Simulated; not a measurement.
# Sc2S2, PBE: a self-consistent calculation at fixed positions

Program: an electronic-structure code (development build), plane waves with its own PAW datasets. The cell is strained, with displaced atoms. It was generated, and needn't be a real material.

## Input

Lengths are in Å, energies in eV and positions fractional. Keys for the starting density, mixing and convergence are left out.

```yaml
crystal:
  lattice:
    - [-2.414446, 5.003755, 2.720928]
    - [2.607059, 0.111302, 2.690937]
    - [2.684603, 2.620077, 0.033759]
  atoms:
    - { symbol: Sc, position: [0.252001, 0.802404, 0.57781] }
    - { symbol: Sc, position: [0.7058, 0.157492, 0.645714] }
    - { symbol: S, position: [0.004558, 0.993734, 0.983774] }
    - { symbol: S, position: [0.444957, 0.445361, 0.007024] }
kpoints:
  mp_grid: { grid: [3, 6, 6], shift: [0.5, 0.5, 0.5] }
magnetization:
  spin_polarized: false
scf:
  occupations: { method: fermi_dirac, width: 0.1467 }
  lower_state_search: "off"
hamiltonian:
  pseudopotentials: { kind: paw }
  xc: pbe
basis:
  ecutwfc: 420
```

## Result

- Free energy: -6080.6012 eV per cell, -1520.1503 eV per atom (its zero depends on the PAW datasets)
- Energy extrapolated to zero smearing: -6080.5111 eV per cell
- Valence electrons: 34
- k-points at the start of the run: 54
- Spin: not polarised

Electrons near each atom are the smooth valence density's integral over a sphere (radii in Å: Sc 1.40, S 1.32). The spheres may overlap, only waves up to 11 Å⁻¹ are summed, and the values aren't ionic charges.

| Atom | Electrons |
|---|---|
| Sc 1 | 10.35 |
| Sc 2 | 9.72 |
| S 3 | 5.59 |
| S 4 | 5.83 |

Long-wave Fourier components of the smooth valence density, as its integral over the cell times exp(-iG·r), in electrons:

| h k l | d, Å | Re | Im |
|---|---|---|---|
| 1 0 0 | 5.890 | -2.37 | -2.20 |
| 0 1 1 | 3.201 | -2.63 | 1.29 |
| 0 1 0 | 3.174 | 6.05 | -0.09 |
| 1 0 1 | 3.112 | -0.58 | -0.10 |
| 1 1 1 | 3.099 | -5.88 | 7.41 |
| 0 0 1 | 3.047 | -4.10 | 8.43 |
| 2 0 0 | 2.945 | -6.98 | -1.63 |
| 1 -1 0 | 2.922 | -6.73 | -0.27 |
| 1 1 0 | 2.681 | 13.0 | 3.80 |
| 1 -1 -1 | 2.593 | 12.3 | 6.99 |
| 2 0 1 | 2.529 | 13.1 | -3.34 |
| 2 1 1 | 2.438 | 5.93 | -2.93 |
| 1 0 -1 | 2.427 | 2.54 | 1.88 |
| 2 -1 0 | 2.279 | -1.53 | -0.83 |

This state isn't known to be the ground state.
